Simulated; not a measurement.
# Co2O4, r2SCAN +U: a self-consistent calculation at fixed positions

Program: an electronic-structure code (development build), plane waves with its own PAW datasets. The cell is a known structure type with other elements put in, at an estimated volume. It was generated, and needn't be a real material.

## Input

Lengths are in Å, energies in eV and positions fractional. Keys for the starting density, mixing and convergence are left out.

```yaml
crystal:
  lattice:
    - [4.53691238, 0.0, 0.0]
    - [0.0, 4.53691238, 0.0]
    - [0.0, 0.0, 2.98234696]
  symmetry: { detect: false, time_reversal: true }
  atoms:
    - { symbol: Co, position: [0.0, 0.0, 0.0], spin: 5.0 }
    - { symbol: Co, position: [0.5, 0.5, 0.5], spin: 5.0 }
    - { symbol: O, position: [0.304, 0.304, 0.0] }
    - { symbol: O, position: [0.696, 0.696, 0.0] }
    - { symbol: O, position: [0.804, 0.196, 0.5] }
    - { symbol: O, position: [0.196, 0.804, 0.5] }
kpoints:
  mp_grid: { grid: [4, 4, 6], shift: [0.5, 0.5, 0.5] }
magnetization:
  spin_polarized: true
scf:
  occupations: { method: fermi_dirac, width: 0.024 }
hamiltonian:
  pseudopotentials: { kind: paw }
  xc: r2scan
  hubbard:
    projectors: all-electron-ortho-atomic
    sites: [{ species: Co, l: d, u_eff: 3.58 }]
basis:
  ecutwfc: 500
```

## Result

- Free energy: -12528.3421 eV per cell, -2088.0570 eV per atom (its zero depends on the PAW datasets)
- Energy extrapolated to zero smearing: -12528.3357 eV per cell
- Valence electrons: 58
- k-points at the start of the run: 48
- Spin: collinear
- Total spin moment of the cell: about 2.0 μB

Electrons near each atom are the smooth valence density's integral over a sphere (radii in Å: Co 1.39, O 0.95). The spheres may overlap, only waves up to 11 Å⁻¹ are summed, and the values aren't ionic charges. The spin moments are the program's own, from other spheres that don't overlap.

| Atom | Electrons | Spin moment, μB |
|---|---|---|
| Co 1 | 17.23 | 1.88 |
| Co 2 | 17.23 | 1.88 |
| O 3 | 5.58 | -0.48 |
| O 4 | 5.58 | -0.48 |
| O 5 | 5.58 | -0.48 |
| O 6 | 5.58 | -0.48 |

Long-wave Fourier components of the smooth valence density, as the integral over the cell of the density times exp(-iG·r), in electrons:

| h k l | d, Å | Re | Im |
|---|---|---|---|
| 1 1 0 | 3.208 | 27.3 | 0.00 |
| 1 -1 0 | 3.208 | 27.3 | 0.00 |
| 0 1 1 | 2.492 | 17.1 | 0.00 |
| 0 1 -1 | 2.492 | 17.1 | 0.00 |
| 1 0 1 | 2.492 | 17.1 | 0.00 |
| 1 0 -1 | 2.492 | 17.1 | 0.00 |
| 0 2 0 | 2.268 | 10.3 | 0.00 |
| 2 0 0 | 2.268 | 10.3 | 0.00 |
| 1 1 1 | 2.184 | -11.8 | 0.00 |
| 1 1 -1 | 2.184 | -11.8 | 0.00 |
| 1 -1 1 | 2.184 | 11.8 | 0.00 |
| 1 -1 -1 | 2.184 | 11.8 | 0.00 |
| 1 2 0 | 2.029 | 7.22 | 0.00 |
| 1 -2 0 | 2.029 | -7.22 | 0.00 |

This state isn't known to be the ground state.
